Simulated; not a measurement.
# OF2, PBE: a self-consistent calculation at fixed positions

Program: an electronic-structure code (development build), plane waves with its own PAW datasets. The system is an isolated atom, molecule or cluster in a periodic box.

## Input

Lengths are in Å, energies in eV and positions fractional. Keys for the starting density, mixing and convergence are left out.

```yaml
crystal:
  lattice:
    - [11.486718, 0.0, 0.0]
    - [0.0, 11.620442, 0.0]
    - [0.0, 0.0, 12.115492]
  atoms:
    - { symbol: O, position: [0.503737799, 0.454587354, 0.532234956] }
    - { symbol: F, position: [0.459879468, 0.545412646, 0.563987511] }
    - { symbol: F, position: [0.540120532, 0.481297945, 0.436012489] }
kpoints:
  mp_grid: { grid: [1, 1, 1], shift: [0.0, 0.0, 0.0] }
magnetization:
  spin_polarized: false
scf:
  occupations: { method: fixed }
  lower_state_search: "off"
hamiltonian:
  pseudopotentials: { kind: paw }
  xc: pbe
basis:
  ecutwfc: 420
```

## Result

- Free energy: -2174.8091 eV per cell, -724.9364 eV per atom (its zero depends on the PAW datasets)
- Valence electrons: 20
- k-points at the start of the run: 1
- Spin: not polarised

Electrons near each atom are the smooth valence density's integral over a sphere (radii in Å: O 0.95, F 0.96). The spheres may overlap, only waves up to 11 Å⁻¹ are summed, and the values aren't ionic charges.

| Atom | Electrons |
|---|---|
| O 1 | 6.40 |
| F 2 | 7.07 |
| F 3 | 6.96 |

Long-wave Fourier components of the smooth valence density, as its integral over the cell times exp(-iG·r), in electrons:

| h k l | d, Å | Re | Im |
|---|---|---|---|
| 0 0 1 | 12.116 | -18.4 | 1.16 |
| 0 1 0 | 11.620 | -19.0 | -0.52 |
| 1 0 0 | 11.487 | -19.1 | 0.14 |
| 0 1 1 | 8.386 | 16.7 | -0.44 |
| 0 1 -1 | 8.386 | 18.2 | 1.56 |
| 1 0 1 | 8.336 | 18.9 | -1.27 |
| 1 0 -1 | 8.336 | 16.3 | 1.00 |
| 1 1 0 | 8.169 | 18.9 | 0.34 |
| 1 -1 0 | 8.169 | 17.5 | -0.72 |
| 1 1 1 | 6.773 | -17.9 | 0.70 |
| 1 1 -1 | 6.773 | -16.8 | -1.48 |
| 1 -1 1 | 6.773 | -18.0 | 1.61 |
| 1 -1 -1 | 6.773 | -14.1 | -0.11 |
| 0 0 2 | 6.058 | 14.0 | -2.13 |

This state isn't known to be the ground state.
